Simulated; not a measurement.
# Bi2Li2F8, r2SCAN: a self-consistent calculation at fixed positions

Program: an electronic-structure code (development build), plane waves with its own PAW datasets. The cell is strained, with displaced atoms. It was generated, and needn't be a real material.

## Input

Lengths are in Å, energies in eV and positions fractional. Keys for the starting density, mixing and convergence are left out.

```yaml
crystal:
  lattice:
    - [-8.3e-05, 5.309599, -5.7e-05]
    - [5.309906, -8.3e-05, 0.000152]
    - [2.654749, 2.654819, -5.668553]
  atoms:
    - { symbol: Bi, position: [0.991843, 0.032337, 0.995872] }
    - { symbol: Bi, position: [0.715068, 0.238224, 0.515344] }
    - { symbol: Li, position: [0.485377, 0.51668, 0.985498] }
    - { symbol: Li, position: [0.231106, 0.75423, 0.474954] }
    - { symbol: F, position: [0.303744, 0.405103, 0.653709] }
    - { symbol: F, position: [0.132576, 0.315162, 0.175553] }
    - { symbol: F, position: [0.046801, 0.974327, 0.630145] }
    - { symbol: F, position: [0.712453, 0.538285, 0.152881] }
    - { symbol: F, position: [0.408825, 0.818908, 0.820586] }
    - { symbol: F, position: [0.612144, 0.976544, 0.357489] }
    - { symbol: F, position: [0.746504, 0.297855, 0.835516] }
    - { symbol: F, position: [0.072513, 0.676828, 0.333175] }
kpoints:
  mp_grid: { grid: [4, 4, 3], shift: [0.0, 0.0, 0.5] }
magnetization:
  spin_polarized: false
scf:
  occupations: { method: fermi_dirac }
  lower_state_search: "off"
hamiltonian:
  pseudopotentials: { kind: paw }
  xc: r2scan
basis:
  ecutwfc: 500
```

## Result

- Free energy: -31719.6191 eV per cell, -2643.3016 eV per atom (its zero depends on the PAW datasets)
- Energy extrapolated to zero smearing: -31719.6191 eV per cell
- Valence electrons: 92
- k-points at the start of the run: 26
- Spin: not polarised

Electrons near each atom are the smooth valence density's integral over a sphere (radii in Å: Bi 1.40, Li 1.40, F 0.96). The spheres may overlap, only waves up to 11 Å⁻¹ are summed, and the values aren't ionic charges.

| Atom | Electrons |
|---|---|
| Bi 1 | 12.37 |
| Bi 2 | 12.44 |
| Li 3 | 4.09 |
| Li 4 | 4.31 |
| F 5 | 6.74 |
| F 6 | 6.72 |
| F 7 | 6.71 |
| F 8 | 6.71 |
| F 9 | 6.74 |
| F 10 | 6.74 |
| F 11 | 6.75 |
| F 12 | 6.74 |

Long-wave Fourier components of the smooth valence density, as the integral over the cell of the density times exp(-iG·r), in electrons:

| h k l | d, Å | Re | Im |
|---|---|---|---|
| 0 0 1 | 5.669 | -2.74 | 0.92 |
| 0 1 0 | 4.809 | 5.76 | -11.1 |
| 0 1 1 | 4.809 | 4.44 | 8.35 |
| 1 0 1 | 4.808 | 10.9 | -7.60 |
| 1 0 0 | 4.808 | 8.83 | 6.51 |
| 1 -1 0 | 3.755 | -4.31 | 4.33 |
| 1 1 1 | 3.755 | 4.58 | -0.93 |
| 1 -1 1 | 3.130 | 14.4 | 3.51 |
| 1 1 0 | 3.130 | 19.8 | 0.05 |
| 1 -1 -1 | 3.130 | 17.2 | 1.60 |
| 1 1 2 | 3.130 | 16.5 | 3.71 |
| 0 1 -1 | 3.079 | -6.54 | -4.61 |
| 1 0 2 | 3.079 | -2.03 | -0.13 |
| 0 1 2 | 3.079 | -1.09 | 2.13 |

This state isn't known to be the ground state.
